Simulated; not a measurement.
# IrMn3N, PBE +U: a self-consistent calculation at fixed positions

Program: an electronic-structure code (development build), plane waves with its own PAW datasets. The cell is strained, with displaced atoms. It was generated, and needn't be a real material.

## Input

Lengths are in Å, energies in eV and positions fractional. Keys for the starting density, mixing and convergence are left out.

```yaml
crystal:
  lattice:
    - [3.83608, 0.017582, -0.002771]
    - [0.017582, 3.807799, -0.002215]
    - [-0.002771, -0.002215, 3.82534]
  atoms:
    - { symbol: Ir, position: [0.989083, 0.999523, 0.967593], spin: 1.0 }
    - { symbol: Mn, position: [0.023805, 0.498849, 0.512112], spin: 4.5 }
    - { symbol: Mn, position: [0.536107, 0.00478, 0.466103], spin: 4.5 }
    - { symbol: Mn, position: [0.520689, 0.482405, 0.965348], spin: 4.5 }
    - { symbol: "N", position: [0.494925, 0.49111, 0.486709], spin: 0.0 }
kpoints:
  mp_grid: { grid: [5, 5, 5], shift: [0.5, 0.0, 0.5] }
magnetization:
  spin_polarized: true
scf:
  occupations: { method: methfessel_paxton, width: 0.0552 }
  lower_state_search: full
hamiltonian:
  pseudopotentials: { kind: paw }
  xc: pbe
  hubbard:
    projectors: all-electron-ortho-atomic
    sites:
      - { species: Ir, l: d, u_eff: 1.6 }
      - { species: Mn, l: d, u_eff: 2.9 }
    double_counting: amf
basis:
  ecutwfc: 420
```

## Result

- Free energy: -24018.0886 eV per cell, -4803.6177 eV per atom (its zero depends on the PAW datasets)
- Energy extrapolated to zero smearing: -24018.0887 eV per cell
- Valence electrons: 67
- k-points at the start of the run: 63
- Spin: collinear
- Total spin moment of the cell: about 1.0 μB

Electrons near each atom are the smooth valence density's integral over a sphere (radii in Å: Ir 1.40, Mn 1.40, N 1.02). The spheres may overlap, only waves up to 11 Å⁻¹ are summed, and the values aren't ionic charges. The spin moments are the program's own, from other spheres that don't overlap.

| Atom | Electrons | Spin moment, μB |
|---|---|---|
| Ir 1 | 16.09 | 0.12 |
| Mn 2 | 15.32 | -1.69 |
| Mn 3 | 15.29 | 1.81 |
| Mn 4 | 15.31 | 0.59 |
| N 5 | 5.36 | -0.02 |

Long-wave Fourier components of the smooth valence density, as its integral over the cell times exp(-iG·r), in electrons:

| h k l | d, Å | Re | Im |
|---|---|---|---|
| 1 0 0 | 3.836 | -3.24 | 3.14 |
| 0 0 1 | 3.825 | -3.72 | 3.11 |
| 0 1 0 | 3.808 | -3.43 | -1.93 |
| 1 1 0 | 2.715 | 2.62 | 4.63 |
| 1 0 -1 | 2.711 | 1.83 | -1.43 |
| 1 0 1 | 2.707 | 2.14 | 3.97 |
| 0 1 -1 | 2.700 | 2.33 | 2.35 |
| 0 1 1 | 2.697 | 2.63 | -3.33 |
| 1 -1 0 | 2.690 | 2.18 | 1.64 |
| 1 1 -1 | 2.216 | 27.8 | -7.15 |
| 1 1 1 | 2.212 | 28.3 | 0.86 |
| 1 -1 -1 | 2.201 | 27.2 | -8.22 |
| 1 -1 1 | 2.200 | 28.3 | -0.32 |
| 2 0 0 | 1.918 | 27.3 | -6.22 |

This state isn't known to be the ground state.
